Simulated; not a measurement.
# RbSe, revPBE with spin-orbit coupling: a self-consistent calculation at fixed positions

Program: an electronic-structure code (development build), plane waves with its own PAW datasets. The cell is a known structure type with other elements put in, at an estimated volume. It was generated, and needn't be a real material.

## Input

Lengths are in Å, energies in eV and positions fractional. Keys for the starting density, mixing and convergence are left out.

```yaml
crystal:
  lattice:
    - [4.625009, 0.0, 0.0]
    - [1.632555, 4.327291, 0.0]
    - [1.632555, 1.128965, 4.177432]
  atoms:
    - { symbol: Rb, position: [0.0, 0.0, 0.0] }
    - { symbol: Se, position: [0.5, 0.5, 0.5] }
kpoints:
  mp_grid: { grid: [4, 4, 4], shift: [0.0, 0.0, 0.0] }
magnetization:
  noncollinear: true
  spin_orbit: true
scf:
  occupations: { method: fermi_dirac, width: 0.0277 }
hamiltonian:
  pseudopotentials: { kind: paw_fr }
  xc: revpbe
basis:
  ecutwfc: 420
```

## Result

- Free energy: -8747.1891 eV per cell, -4373.5946 eV per atom (its zero depends on the PAW datasets)
- Energy extrapolated to zero smearing: -8747.1833 eV per cell
- Valence electrons: 25
- k-points at the start of the run: 13
- Spin: spinor wavefunctions, with every site's spin moment under 0.01 μB

Electrons near each atom are the smooth valence density's integral over a sphere (radii in Å: Rb 1.40, Se 1.40). The spheres may overlap, only waves up to 11 Å⁻¹ are summed, and the values aren't ionic charges.

| Atom | Electrons |
|---|---|
| Rb 1 | 7.45 |
| Se 2 | 14.75 |

Long-wave Fourier components of the smooth valence density, as the integral over the cell of the density times exp(-iG·r), in electrons:

| h k l | d, Å | Re | Im |
|---|---|---|---|
| 0 1 0 | 4.177 | -7.20 | 0.00 |
| 1 0 0 | 4.177 | -7.20 | 0.00 |
| 0 0 1 | 4.177 | -7.20 | 0.00 |
| 1 1 1 | 3.488 | -6.96 | 0.00 |
| 1 1 0 | 3.436 | 16.7 | 0.00 |
| 0 1 1 | 3.436 | 16.7 | 0.00 |
| 1 0 1 | 3.436 | 16.7 | 0.00 |
| 0 1 -1 | 2.631 | 13.3 | 0.00 |
| 1 -1 0 | 2.631 | 13.3 | 0.00 |
| 1 0 -1 | 2.631 | 13.3 | 0.00 |
| 2 1 1 | 2.268 | 11.4 | 0.00 |
| 1 1 2 | 2.268 | 11.4 | 0.00 |
| 1 2 1 | 2.268 | 11.4 | 0.00 |
| 1 -1 1 | 2.226 | -6.01 | 0.00 |

A later search on this cell and these settings reached a state 32 meV per atom lower, so the state above isn't the ground state.
